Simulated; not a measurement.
# Rb3Br6Sc, a composed functional: a self-consistent calculation at fixed positions

Program: an electronic-structure code (development build), plane waves with its own PAW datasets. The cell is a known structure type with other elements put in, at an estimated volume. It was generated, and needn't be a real material.

## Input

Lengths are in Å, energies in eV and positions fractional. Keys for the starting density, mixing and convergence are left out.

```yaml
crystal:
  lattice:
    - [0.0, 5.456145, 5.456145]
    - [5.456145, 0.0, 5.456145]
    - [5.456145, 5.456145, 0.0]
  atoms:
    - { symbol: Rb, position: [0.25, 0.25, 0.25] }
    - { symbol: Rb, position: [0.75, 0.75, 0.75] }
    - { symbol: Rb, position: [0.5, 0.5, 0.5] }
    - { symbol: Br, position: [0.2299, 0.7701, 0.7701] }
    - { symbol: Br, position: [0.7701, 0.2299, 0.7701] }
    - { symbol: Br, position: [0.7701, 0.2299, 0.2299] }
    - { symbol: Br, position: [0.2299, 0.7701, 0.2299] }
    - { symbol: Br, position: [0.7701, 0.7701, 0.2299] }
    - { symbol: Br, position: [0.2299, 0.2299, 0.7701] }
    - { symbol: Sc, position: [0.0, 0.0, 0.0] }
kpoints:
  mp_grid: { grid: [2, 2, 2], shift: [0, 0, 0] }
magnetization:
  spin_polarized: false
scf:
  occupations: { method: fermi_dirac, width: 0.031 }
hamiltonian:
  pseudopotentials: { kind: paw }
  xc: { preset: r2scan0, exx: 0.121 }
total_charge: 2
basis:
  ecutwfc: 500
```

## Result

The hybrid ran on the mesh above. Its free energy and density were then corrected to a 3×3×3 mesh, by adding the change that an r2SCAN run showed between the two meshes.

- Free energy: -28752.2494 eV per cell, -2875.2249 eV per atom (its zero depends on the PAW datasets)
- Valence electrons: 78
- k-points at the start of the run: 3
- Spin: not polarised

Electrons near each atom are the smooth valence density's integral over a sphere (radii in Å: Rb 1.40, Br 1.40, Sc 1.40). The spheres may overlap, only waves up to 11 Å⁻¹ are summed, and the values aren't ionic charges.

| Atom | Electrons |
|---|---|
| Rb 1 | 7.41 |
| Rb 2 | 7.41 |
| Rb 3 | 7.58 |
| Br 4 | 6.03 |
| Br 5 | 6.03 |
| Br 6 | 6.03 |
| Br 7 | 6.03 |
| Br 8 | 6.03 |
| Br 9 | 6.03 |
| Sc 10 | 9.73 |

Long-wave Fourier components of the smooth valence density, as its integral over the cell times exp(-iG·r), in electrons:

| h k l | d, Å | Re | Im |
|---|---|---|---|
| 0 0 1 | 6.300 | 6.34 | 0.00 |
| 0 1 0 | 6.300 | 6.34 | 0.00 |
| 1 0 0 | 6.300 | 6.34 | 0.00 |
| 1 1 1 | 6.300 | 6.34 | 0.00 |
| 0 1 1 | 5.456 | 13.2 | 0.00 |
| 1 0 1 | 5.456 | 13.2 | 0.00 |
| 1 1 0 | 5.456 | 13.2 | 0.00 |
| 0 1 -1 | 3.858 | 16.1 | 0.00 |
| 1 0 -1 | 3.858 | 16.1 | 0.00 |
| 1 1 2 | 3.858 | 16.1 | 0.00 |
| 1 2 1 | 3.858 | 16.1 | 0.00 |
| 1 -1 0 | 3.858 | 16.1 | 0.00 |
| 2 1 1 | 3.858 | 16.1 | 0.00 |
| 0 1 2 | 3.290 | 1.22 | 0.00 |

This state isn't known to be the ground state.
